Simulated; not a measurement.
# Ir4Sb4, a composed functional: a self-consistent calculation at fixed positions

Program: an electronic-structure code (development build), plane waves with its own PAW datasets. The cell is a known structure type with other elements put in, at an estimated volume. It was generated, and needn't be a real material.

## Input

Lengths are in Å, energies in eV and positions fractional. Keys for the starting density, mixing and convergence are left out.

```yaml
crystal:
  lattice:
    - [5.996441, 0.0, 0.0]
    - [0.0, 3.878036, 0.0]
    - [0.0, 0.0, 6.350295]
  atoms:
    - { symbol: Ir, position: [0.0053, 0.25, 0.1942] }
    - { symbol: Ir, position: [0.4947, 0.75, 0.6942] }
    - { symbol: Ir, position: [0.5053, 0.25, 0.3058] }
    - { symbol: Ir, position: [0.9947, 0.75, 0.8058] }
    - { symbol: Sb, position: [0.1949, 0.25, 0.5915] }
    - { symbol: Sb, position: [0.3051, 0.75, 0.0915] }
    - { symbol: Sb, position: [0.6949, 0.25, 0.9085] }
    - { symbol: Sb, position: [0.8051, 0.75, 0.4085] }
kpoints:
  mp_grid: { grid: [2, 3, 2], shift: [0, 0, 0] }
magnetization:
  spin_polarized: false
scf:
  occupations: { method: fermi_dirac }
hamiltonian:
  pseudopotentials: { kind: paw }
  xc:
    exchange: hjs_pbesol
    correlation: pbesol
    exx: { coeff: 0.205, omega: 0.177 }
basis:
  ecutwfc: 420
```

## Result

The hybrid ran on the mesh above. Its free energy and density were then corrected to a 3×5×3 mesh, by adding the change that a PBEsol run showed between the two meshes.

- Free energy: -73032.8236 eV per cell, -9129.1030 eV per atom (its zero depends on the PAW datasets)
- Valence electrons: 128
- k-points at the start of the run: 8
- Spin: not polarised

Electrons near each atom are the smooth valence density's integral over a sphere (radii in Å: Ir 1.40, Sb 1.40). The spheres may overlap, only waves up to 11 Å⁻¹ are summed, and the values aren't ionic charges.

| Atom | Electrons |
|---|---|
| Ir 1 | 16.17 |
| Ir 2 | 16.17 |
| Ir 3 | 16.17 |
| Ir 4 | 16.17 |
| Sb 5 | 13.34 |
| Sb 6 | 13.34 |
| Sb 7 | 13.34 |
| Sb 8 | 13.34 |

Long-wave Fourier components of the smooth valence density, as the integral over the cell of the density times exp(-iG·r), in electrons:

| h k l | d, Å | Re | Im |
|---|---|---|---|
| 1 0 1 | 4.360 | 5.11 | 0.00 |
| 1 0 -1 | 4.360 | 5.11 | 0.00 |
| 0 1 1 | 3.310 | -20.3 | 0.00 |
| 0 1 -1 | 3.310 | 20.3 | 0.00 |
| 0 0 2 | 3.175 | -17.2 | 0.00 |
| 2 0 0 | 2.998 | 12.8 | 0.00 |
| 1 1 1 | 2.898 | 26.6 | 0.00 |
| 1 1 -1 | 2.898 | 26.6 | 0.00 |
| 1 -1 1 | 2.898 | -26.6 | 0.00 |
| 1 -1 -1 | 2.898 | -26.6 | 0.00 |
| 1 0 2 | 2.806 | -29.5 | 0.00 |
| 1 0 -2 | 2.806 | 29.5 | 0.00 |
| 2 0 1 | 2.711 | 9.09 | 0.00 |
| 2 0 -1 | 2.711 | -9.09 | 0.00 |

This state isn't known to be the ground state.
